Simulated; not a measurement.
# Sb2Co2O6, PBE: a self-consistent calculation at fixed positions

Program: an electronic-structure code (development build), plane waves with its own PAW datasets. The cell is a known structure type with other elements put in, at an estimated volume. It was generated, and needn't be a real material.

## Input

Lengths are in Å, energies in eV and positions fractional. Keys for the starting density, mixing and convergence are left out.

```yaml
crystal:
  lattice:
    - [5.38846066, 0.0, 0.0]
    - [-2.69423083, 4.66655401, 0.0]
    - [-2.69423083, 1.5555213, 4.46555203]
  atoms:
    - { symbol: Sb, position: [0.0, 0.0, 0.0] }
    - { symbol: Sb, position: [0.5, 0.5, 0.5] }
    - { symbol: Co, position: [0.22109, 0.77891, 0.66327] }
    - { symbol: Co, position: [0.72109, 0.27891, 0.16327] }
    - { symbol: O, position: [0.3983, 0.06511, 0.85702] }
    - { symbol: O, position: [0.93489, 0.47617, 0.85702] }
    - { symbol: O, position: [0.52383, 0.6017, 0.85702] }
    - { symbol: O, position: [0.43489, 0.1017, 0.35702] }
    - { symbol: O, position: [0.02383, 0.56511, 0.35702] }
    - { symbol: O, position: [0.8983, 0.97617, 0.35702] }
kpoints:
  mp_grid: { grid: [4, 4, 4], shift: [0.0, 0.0, 0.0] }
magnetization:
  spin_polarized: false
scf:
  occupations: { method: fermi_dirac }
hamiltonian:
  pseudopotentials: { kind: paw }
  xc: pbe
basis:
  ecutwfc: 420
```

## Result

- Free energy: -26620.7633 eV per cell, -2662.0763 eV per atom (its zero depends on the PAW datasets)
- Energy extrapolated to zero smearing: -26620.7001 eV per cell
- Valence electrons: 100
- k-points at the start of the run: 13
- Spin: not polarised

Electrons near each atom are the smooth valence density's integral over a sphere (radii in Å: Sb 1.40, Co 1.39, O 0.95). The spheres may overlap, only waves up to 11 Å⁻¹ are summed, and the values aren't ionic charges.

| Atom | Electrons |
|---|---|
| Sb 1 | 12.98 |
| Sb 2 | 12.98 |
| Co 3 | 17.55 |
| Co 4 | 17.55 |
| O 5 | 5.67 |
| O 6 | 5.67 |
| O 7 | 5.67 |
| O 8 | 5.67 |
| O 9 | 5.67 |
| O 10 | 5.67 |

Long-wave Fourier components of the smooth valence density, as its integral over the cell times exp(-iG·r), in electrons:

| h k l | d, Å | Re | Im |
|---|---|---|---|
| 0 1 1 | 3.829 | -10.9 | -16.3 |
| 1 -1 0 | 3.829 | -10.9 | -16.3 |
| 1 0 -1 | 3.829 | -10.9 | 16.3 |
| 0 1 -1 | 2.721 | 29.7 | -9.94 |
| 1 0 1 | 2.721 | 29.7 | 9.94 |
| 1 -1 -2 | 2.721 | 29.7 | -9.94 |
| 1 1 0 | 2.694 | 30.4 | 0.00 |
| 1 -2 -1 | 2.694 | 30.4 | 0.00 |
| 2 -1 -1 | 2.694 | 30.4 | 0.00 |
| 1 1 1 | 2.307 | 8.27 | -6.54 |
| 1 1 -1 | 2.307 | -8.27 | -6.54 |
| 1 -2 -2 | 2.307 | -8.27 | -6.54 |
| 2 -1 0 | 2.307 | -8.27 | 6.54 |
| 1 -2 0 | 2.307 | 8.27 | -6.54 |

This state isn't known to be the ground state.
